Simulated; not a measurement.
# Pd3LuB, PBE: a self-consistent calculation at fixed positions

Program: an electronic-structure code (development build), plane waves with its own PAW datasets. The cell is a slab in vacuum. It was generated, and needn't be a real material.

## Input

Lengths are in Å, energies in eV and positions fractional. Keys for the starting density, mixing and convergence are left out.

```yaml
crystal:
  lattice:
    - [4.203234, 0.0, 0.0]
    - [0.084066, 4.157066, 0.0]
    - [0.0, 0.0, 16.04189]
  atoms:
    - { symbol: Pd, position: [0.493501, 0.508571, 0.065961] }
    - { symbol: Pd, position: [0.991649, 0.513444, 0.201374] }
    - { symbol: Pd, position: [0.488758, 0.006888, 0.198621] }
    - { symbol: Lu, position: [0.003384, 0.989086, 0.066518] }
    - { symbol: B, position: [0.496213, 0.498868, 0.198138] }
kpoints:
  mp_grid: { grid: [4, 4, 1], shift: [0.0, 0.5, 0.0] }
magnetization:
  spin_polarized: false
scf:
  occupations: { method: fermi_dirac }
  lower_state_search: "off"
hamiltonian:
  pseudopotentials: { kind: paw }
  xc: pbe
basis:
  ecutwfc: 420
```

## Result

- Free energy: -35807.3182 eV per cell, -7161.4636 eV per atom (its zero depends on the PAW datasets)
- Energy extrapolated to zero smearing: -35807.2956 eV per cell
- Valence electrons: 82
- k-points at the start of the run: 8
- Spin: not polarised

Electrons near each atom are the smooth valence density's integral over a sphere (radii in Å: Pd 1.40, Lu 1.40, B 1.15). The spheres may overlap, only waves up to 11 Å⁻¹ are summed, and the values aren't ionic charges.

| Atom | Electrons |
|---|---|
| Pd 1 | 17.36 |
| Pd 2 | 17.38 |
| Pd 3 | 17.43 |
| Lu 4 | 22.75 |
| B 5 | 3.09 |

Long-wave Fourier components of the smooth valence density, as its integral over the cell times exp(-iG·r), in electrons:

| h k l | d, Å | Re | Im |
|---|---|---|---|
| 0 0 1 | 16.042 | 50.5 | -53.5 |
| 0 0 2 | 8.021 | -2.37 | -51.1 |
| 0 0 3 | 5.347 | -15.4 | -15.8 |
| 1 0 0 | 4.202 | 3.69 | -1.32 |
| 0 1 0 | 4.157 | 3.71 | 2.71 |
| 1 0 1 | 4.065 | 3.57 | -1.73 |
| 1 0 -1 | 4.065 | 4.94 | -0.33 |
| 0 1 1 | 4.024 | 6.09 | 1.51 |
| 0 1 -1 | 4.024 | 3.30 | 2.68 |
| 0 0 4 | 4.011 | 5.71 | -5.24 |
| 1 0 2 | 3.722 | 3.79 | -3.34 |
| 1 0 -2 | 3.722 | 5.60 | 2.46 |
| 0 1 2 | 3.691 | 6.98 | -2.71 |
| 0 1 -2 | 3.691 | 3.38 | 4.55 |

This state isn't known to be the ground state.
